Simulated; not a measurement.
# Re4Co4B4, PBEsol: a self-consistent calculation at fixed positions

Program: an electronic-structure code (development build), plane waves with its own PAW datasets. The cell is strained, with displaced atoms. It was generated, and needn't be a real material.

## Input

Lengths are in Å, energies in eV and positions fractional. Keys for the starting density, mixing and convergence are left out.

```yaml
crystal:
  lattice:
    - [5.511683, -0.023713, -0.090458]
    - [-0.013523, 3.252861, -0.091365]
    - [-0.104969, -0.185908, 6.415532]
  atoms:
    - { symbol: Re, position: [0.008175, 0.236935, 0.177375] }
    - { symbol: Re, position: [0.465086, 0.749527, 0.700858] }
    - { symbol: Re, position: [0.523992, 0.21632, 0.329559] }
    - { symbol: Re, position: [0.001388, 0.746368, 0.832484] }
    - { symbol: Co, position: [0.119629, 0.260889, 0.545273] }
    - { symbol: Co, position: [0.369826, 0.756677, 0.062] }
    - { symbol: Co, position: [0.66073, 0.224751, 0.939625] }
    - { symbol: Co, position: [0.849101, 0.794913, 0.41974] }
    - { symbol: B, position: [0.746479, 0.24348, 0.618222] }
    - { symbol: B, position: [0.71468, 0.711995, 0.111631] }
    - { symbol: B, position: [0.257026, 0.230643, 0.867946] }
    - { symbol: B, position: [0.229246, 0.738212, 0.360236] }
kpoints:
  mp_grid: { grid: [3, 6, 3], shift: [0.5, 0.0, 0.0] }
magnetization:
  spin_polarized: false
scf:
  occupations: { method: fermi_dirac }
  lower_state_search: "off"
hamiltonian:
  pseudopotentials: { kind: paw }
  xc: pbesol
basis:
  ecutwfc: 420
```

## Result

- Free energy: -63933.4583 eV per cell, -5327.7882 eV per atom (its zero depends on the PAW datasets)
- Energy extrapolated to zero smearing: -63933.3094 eV per cell
- Valence electrons: 140
- k-points at the start of the run: 28
- Spin: not polarised

Electrons near each atom are the smooth valence density's integral over a sphere (radii in Å: Re 1.40, Co 1.39, B 1.15). The spheres may overlap, only waves up to 11 Å⁻¹ are summed, and the values aren't ionic charges.

| Atom | Electrons |
|---|---|
| Re 1 | 14.18 |
| Re 2 | 14.09 |
| Re 3 | 14.14 |
| Re 4 | 14.18 |
| Co 5 | 17.89 |
| Co 6 | 18.17 |
| Co 7 | 18.17 |
| Co 8 | 18.08 |
| B 9 | 3.26 |
| B 10 | 3.51 |
| B 11 | 3.43 |
| B 12 | 3.26 |

Long-wave Fourier components of the smooth valence density, as its integral over the cell times exp(-iG·r), in electrons:

| h k l | d, Å | Re | Im |
|---|---|---|---|
| 0 0 1 | 6.405 | 2.45 | -2.75 |
| 1 0 0 | 5.509 | 1.57 | 2.20 |
| 1 0 -1 | 4.247 | -18.9 | 1.58 |
| 1 0 1 | 4.110 | -12.8 | -0.79 |
| 0 1 0 | 3.249 | 7.58 | -0.14 |
| 0 0 2 | 3.203 | 15.0 | 6.77 |
| 0 1 -1 | 2.967 | 5.85 | 6.87 |
| 0 1 1 | 2.833 | -6.34 | 0.38 |
| 1 -1 0 | 2.811 | -4.91 | 8.57 |
| 1 0 -2 | 2.809 | 25.7 | -0.42 |
| 1 1 0 | 2.786 | 2.74 | 0.46 |
| 2 0 0 | 2.755 | 15.0 | -0.21 |
| 1 0 2 | 2.730 | -21.1 | 2.65 |
| 1 1 -1 | 2.619 | 26.3 | -5.10 |

This state isn't known to be the ground state.
